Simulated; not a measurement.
# Sn2ZnNa6, r2SCAN: a self-consistent calculation at fixed positions

Program: an electronic-structure code (development build), plane waves with its own PAW datasets. The cell is disordered. It was generated, and needn't be a real material.

## Input

Lengths are in Å, energies in eV and positions fractional. Keys for the starting density, mixing and convergence are left out.

```yaml
crystal:
  lattice:
    - [6.746024, -0.321043, 0.01217]
    - [0.50415, 5.962636, -0.9458]
    - [0.489421, 0.553899, 6.542988]
  atoms:
    - { symbol: Sn, position: [0.787042, 0.255702, 0.415571] }
    - { symbol: Sn, position: [0.00274, 0.620128, 0.598968] }
    - { symbol: Zn, position: [0.296903, 0.944952, 0.603839] }
    - { symbol: Na, position: [0.193405, 0.993381, 0.053961] }
    - { symbol: Na, position: [0.277175, 0.500782, 0.206609] }
    - { symbol: Na, position: [0.835867, 0.339896, 0.955131] }
    - { symbol: Na, position: [0.659598, 0.771934, 0.345996] }
    - { symbol: Na, position: [0.643167, 0.848686, 0.859899] }
    - { symbol: Na, position: [0.410962, 0.415689, 0.691771] }
kpoints:
  mp_grid: { grid: [3, 3, 3], shift: [0.0, 0.5, 0.5] }
magnetization:
  spin_polarized: false
scf:
  occupations: { method: fermi_dirac }
  lower_state_search: "off"
hamiltonian:
  pseudopotentials: { kind: paw }
  xc: r2scan
basis:
  ecutwfc: 500
```

## Result

- Free energy: -24334.1073 eV per cell, -2703.7897 eV per atom (its zero depends on the PAW datasets)
- Energy extrapolated to zero smearing: -24334.0535 eV per cell
- Valence electrons: 94
- k-points at the start of the run: 14
- Spin: not polarised

Electrons near each atom are the smooth valence density's integral over a sphere (radii in Å: Sn 1.40, Zn 1.40, Na 1.40). The spheres may overlap, only waves up to 11 Å⁻¹ are summed, and the values aren't ionic charges.

| Atom | Electrons |
|---|---|
| Sn 1 | 12.16 |
| Sn 2 | 12.22 |
| Zn 3 | 10.98 |
| Na 4 | 8.22 |
| Na 5 | 8.24 |
| Na 6 | 8.26 |
| Na 7 | 8.29 |
| Na 8 | 8.27 |
| Na 9 | 8.29 |

Long-wave Fourier components of the smooth valence density, as its integral over the cell times exp(-iG·r), in electrons:

| h k l | d, Å | Re | Im |
|---|---|---|---|
| 1 0 0 | 6.731 | 1.20 | 1.55 |
| 0 0 1 | 6.552 | -14.0 | 6.54 |
| 0 1 0 | 6.040 | -4.52 | 3.93 |
| 1 0 1 | 4.880 | 3.37 | -3.80 |
| 0 1 -1 | 4.602 | 9.94 | -5.70 |
| 1 1 0 | 4.590 | -0.10 | -8.52 |
| 1 0 -1 | 4.529 | -5.52 | -0.53 |
| 1 -1 0 | 4.406 | -12.9 | -0.69 |
| 0 1 1 | 4.296 | 0.00 | -2.71 |
| 1 -1 1 | 3.837 | 22.2 | 3.70 |
| 1 1 -1 | 3.762 | 2.55 | -0.35 |
| 1 1 1 | 3.756 | -0.07 | -14.2 |
| 1 -1 -1 | 3.499 | -2.94 | 9.14 |
| 2 0 0 | 3.365 | -22.9 | 5.87 |

This state isn't known to be the ground state.
